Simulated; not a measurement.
# Na2W6, LDA with spin-orbit coupling: a self-consistent calculation at fixed positions

Program: an electronic-structure code (development build), plane waves with its own PAW datasets. The cell is a known structure type with other elements put in, at an estimated volume. It was generated, and needn't be a real material.

## Input

Lengths are in Å, energies in eV and positions fractional. Keys for the starting density, mixing and convergence are left out.

```yaml
crystal:
  lattice:
    - [6.304866, 0.0, 0.0]
    - [-3.152433, 5.460176, 0.0]
    - [0.0, 0.0, 5.067462]
  atoms:
    - { symbol: Na, position: [0.3333, 0.6667, 0.25] }
    - { symbol: Na, position: [0.6666, 0.3333, 0.75] }
    - { symbol: W, position: [0.833, 0.666, 0.25], spin: 1, spin_axis: [0.0, 0.0, 1.0] }
    - { symbol: W, position: [0.167, 0.833, 0.75], spin: 1, spin_axis: [0.0, 0.0, 1.0] }
    - { symbol: W, position: [0.334, 0.167, 0.25], spin: 1, spin_axis: [0.0, 0.0, 1.0] }
    - { symbol: W, position: [0.167, 0.334, 0.75], spin: 1, spin_axis: [0.0, 0.0, 1.0] }
    - { symbol: W, position: [0.833, 0.167, 0.25], spin: 1, spin_axis: [0.0, 0.0, 1.0] }
    - { symbol: W, position: [0.666, 0.833, 0.75], spin: 1, spin_axis: [0.0, 0.0, 1.0] }
kpoints:
  mp_grid: { grid: [4, 4, 4], shift: [0.0, 0.0, 0.5] }
magnetization:
  noncollinear: true
  spin_orbit: true
scf:
  occupations: { method: gaussian, width: 0.0926 }
hamiltonian:
  pseudopotentials: { kind: paw_fr }
  xc: lda
basis:
  ecutwfc: 420
```

## Result

- Free energy: -63838.2329 eV per cell, -7979.7791 eV per atom (its zero depends on the PAW datasets)
- Energy extrapolated to zero smearing: -63838.2082 eV per cell
- Valence electrons: 102
- k-points at the start of the run: 20
- Spin: spinor wavefunctions, with every site's spin moment under 0.01 μB

Electrons near each atom are the smooth valence density's integral over a sphere (radii in Å: Na 1.40, W 1.40). The spheres may overlap, only waves up to 11 Å⁻¹ are summed, and the values aren't ionic charges.

| Atom | Electrons |
|---|---|
| Na 1 | 8.57 |
| Na 2 | 8.57 |
| W 3 | 11.96 |
| W 4 | 11.96 |
| W 5 | 11.96 |
| W 6 | 11.96 |
| W 7 | 11.96 |
| W 8 | 11.96 |

Long-wave Fourier components of the smooth valence density, as its integral over the cell times exp(-iG·r), in electrons:

| h k l | d, Å | Re | Im |
|---|---|---|---|
| 0 1 0 | 5.460 | 3.13 | 0.00 |
| 1 0 0 | 5.460 | 3.12 | 0.00 |
| 1 -1 0 | 5.460 | 3.12 | 0.00 |
| 0 1 1 | 3.714 | -2.97 | 0.00 |
| 0 1 -1 | 3.714 | 2.97 | 0.00 |
| 1 0 1 | 3.714 | 2.97 | 0.00 |
| 1 0 -1 | 3.714 | -2.97 | 0.00 |
| 1 -1 1 | 3.714 | -2.97 | 0.00 |
| 1 -1 -1 | 3.714 | 2.97 | 0.00 |
| 1 1 0 | 3.152 | -1.65 | 0.00 |
| 1 -2 0 | 3.152 | -1.65 | 0.00 |
| 2 -1 0 | 3.152 | -1.65 | 0.01 |
| 0 2 0 | 2.730 | -25.8 | 0.00 |
| 2 0 0 | 2.730 | -25.8 | 0.00 |

This state isn't known to be the ground state.
